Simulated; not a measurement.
# N4S4Sr2C4, BLYP: a self-consistent calculation at fixed positions

Program: an electronic-structure code (development build), plane waves with its own PAW datasets. The cell is strained, with displaced atoms. It was generated, and needn't be a real material.

## Input

Lengths are in Å, energies in eV and positions fractional. Keys for the starting density, mixing and convergence are left out.

```yaml
crystal:
  lattice:
    - [5.079247, 3.42097, -0.010802]
    - [5.000963, -3.30459, -0.108543]
    - [0.287965, -0.118635, -8.267691]
  atoms:
    - { symbol: "N", position: [0.730964, 0.153179, 0.442332] }
    - { symbol: "N", position: [0.827603, 0.284751, 0.04962] }
    - { symbol: "N", position: [0.290165, 0.844126, 0.542537] }
    - { symbol: "N", position: [0.162994, 0.724437, 0.924733] }
    - { symbol: S, position: [0.241724, 0.341601, 0.320941] }
    - { symbol: S, position: [0.636395, 0.771997, 0.182073] }
    - { symbol: S, position: [0.762774, 0.651942, 0.674779] }
    - { symbol: S, position: [0.331785, 0.246877, 0.826013] }
    - { symbol: Sr, position: [0.085125, 0.910622, 0.256019] }
    - { symbol: Sr, position: [0.894093, 0.085698, 0.759244] }
    - { symbol: C, position: [0.510583, 0.232445, 0.388683] }
    - { symbol: C, position: [0.75473, 0.462619, 0.115509] }
    - { symbol: C, position: [0.511403, 0.75655, 0.603394] }
    - { symbol: C, position: [0.223853, 0.520779, 0.897634] }
kpoints:
  mp_grid: { grid: [3, 3, 2], shift: [0.0, 0.0, 0.5] }
magnetization:
  spin_polarized: false
scf:
  occupations: { method: fermi_dirac, width: 0.0908 }
  lower_state_search: "off"
hamiltonian:
  pseudopotentials: { kind: paw }
  xc: blyp
basis:
  ecutwfc: 420
```

## Result

- Free energy: -13293.7194 eV per cell, -949.5514 eV per atom (its zero depends on the PAW datasets)
- Energy extrapolated to zero smearing: -13293.7194 eV per cell
- Valence electrons: 80
- k-points at the start of the run: 9
- Spin: not polarised

Electrons near each atom are the smooth valence density's integral over a sphere (radii in Å: N 1.02, S 1.32, Sr 1.40, C 1.06). The spheres may overlap, only waves up to 11 Å⁻¹ are summed, and the values aren't ionic charges.

| Atom | Electrons |
|---|---|
| N 1 | 5.01 |
| N 2 | 5.39 |
| N 3 | 4.95 |
| N 4 | 5.37 |
| S 5 | 5.68 |
| S 6 | 5.35 |
| S 7 | 5.85 |
| S 8 | 5.63 |
| Sr 9 | 7.97 |
| Sr 10 | 7.97 |
| C 11 | 4.34 |
| C 12 | 4.70 |
| C 13 | 4.42 |
| C 14 | 4.85 |

Long-wave Fourier components of the smooth valence density, as the integral over the cell of the density times exp(-iG·r), in electrons:

| h k l | d, Å | Re | Im |
|---|---|---|---|
| 0 0 1 | 8.261 | -0.26 | -0.28 |
| 1 0 0 | 5.654 | 4.33 | 0.93 |
| 0 1 0 | 5.529 | 5.67 | -0.14 |
| 1 1 0 | 5.034 | 11.7 | 0.41 |
| 0 1 1 | 4.705 | -10.0 | -2.04 |
| 1 0 1 | 4.670 | 8.69 | 0.77 |
| 1 0 -1 | 4.663 | 7.98 | -1.13 |
| 0 1 -1 | 4.492 | -6.90 | -0.51 |
| 1 1 1 | 4.392 | 0.12 | 0.11 |
| 1 1 -1 | 4.211 | 2.08 | 1.15 |
| 0 0 2 | 4.130 | -6.85 | 2.91 |
| 0 1 2 | 3.392 | 5.95 | 0.92 |
| 1 -1 0 | 3.361 | -1.33 | 0.99 |
| 1 0 2 | 3.338 | 7.53 | 1.79 |

This state isn't known to be the ground state.
